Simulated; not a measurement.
# CoN6C6H3, PBE: a self-consistent calculation at fixed positions

Program: an electronic-structure code (development build), plane waves with its own PAW datasets. The cell is strained, with displaced atoms. It was generated, and needn't be a real material.

## Input

Lengths are in Å, energies in eV and positions fractional. Keys for the starting density, mixing and convergence are left out.

```yaml
crystal:
  lattice:
    - [6.414601, 0.023822, 0.037118]
    - [-3.18667, 5.557908, -0.038965]
    - [0.033106, -0.021016, 5.732259]
  atoms:
    - { symbol: Co, position: [0.002549, 0.002964, 0.006595] }
    - { symbol: "N", position: [0.379143, 0.002287, 0.32443] }
    - { symbol: "N", position: [0.999496, 0.375128, 0.318419] }
    - { symbol: "N", position: [0.626516, 0.630617, 0.320699] }
    - { symbol: "N", position: [0.990962, 0.615302, 0.674251] }
    - { symbol: "N", position: [0.622475, 0.993808, 0.681963] }
    - { symbol: "N", position: [0.378489, 0.384021, 0.679457] }
    - { symbol: C, position: [0.237048, 0.998636, 0.192685] }
    - { symbol: C, position: [0.005696, 0.245828, 0.205095] }
    - { symbol: C, position: [0.758597, 0.761882, 0.193229] }
    - { symbol: C, position: [0.997877, 0.763635, 0.799897] }
    - { symbol: C, position: [0.765137, 0.99398, 0.800748] }
    - { symbol: C, position: [0.225437, 0.223882, 0.808905] }
    - { symbol: H, position: [0.489535, 0.000975, 0.490231] }
    - { symbol: H, position: [0.002328, 0.496711, 0.502116] }
    - { symbol: H, position: [0.494417, 0.4973, 0.499434] }
kpoints:
  mp_grid: { grid: [3, 3, 3], shift: [0.5, 0.0, 0.0] }
magnetization:
  spin_polarized: false
scf:
  occupations: { method: gaussian, width: 0.0546 }
  lower_state_search: "off"
hamiltonian:
  pseudopotentials: { kind: paw }
  xc: pbe
basis:
  ecutwfc: 420
```

## Result

- Free energy: -8977.2713 eV per cell, -561.0795 eV per atom (its zero depends on the PAW datasets)
- Energy extrapolated to zero smearing: -8977.2713 eV per cell
- Valence electrons: 74
- k-points at the start of the run: 14
- Spin: not polarised

Electrons near each atom are the smooth valence density's integral over a sphere (radii in Å: Co 1.39, N 1.02, C 1.06, H 0.66). The spheres may overlap, only waves up to 11 Å⁻¹ are summed, and the values aren't ionic charges.

| Atom | Electrons |
|---|---|
| Co 1 | 18.39 |
| N 2 | 5.38 |
| N 3 | 5.65 |
| N 4 | 5.48 |
| N 5 | 5.38 |
| N 6 | 5.39 |
| N 7 | 5.18 |
| C 8 | 4.55 |
| C 9 | 5.04 |
| C 10 | 4.79 |
| C 11 | 4.57 |
| C 12 | 4.67 |
| C 13 | 4.31 |
| H 14 | 0.71 |
| H 15 | 0.71 |
| H 16 | 0.67 |

Long-wave Fourier components of the smooth valence density, as the integral over the cell of the density times exp(-iG·r), in electrons:

| h k l | d, Å | Re | Im |
|---|---|---|---|
| 0 0 1 | 5.732 | 8.03 | -0.69 |
| 1 0 0 | 5.577 | 18.6 | 0.08 |
| 0 1 0 | 5.570 | 18.4 | 0.06 |
| 1 -1 0 | 5.541 | 18.7 | 0.49 |
| 1 -1 1 | 4.011 | 18.7 | -0.34 |
| 1 0 1 | 4.010 | 18.0 | -0.89 |
| 0 1 -1 | 4.009 | 18.9 | 0.09 |
| 1 0 -1 | 3.984 | 18.5 | 0.17 |
| 0 1 1 | 3.980 | 18.2 | -0.75 |
| 1 -1 -1 | 3.957 | 18.4 | 0.23 |
| 1 1 0 | 3.224 | -2.07 | -1.30 |
| 2 -1 0 | 3.207 | -1.07 | -0.04 |
| 1 -2 0 | 3.203 | -0.70 | -0.37 |
| 0 0 2 | 2.866 | -8.45 | -0.95 |

This state isn't known to be the ground state. Spin polarisation was switched off, and a magnetic state may lie much lower.
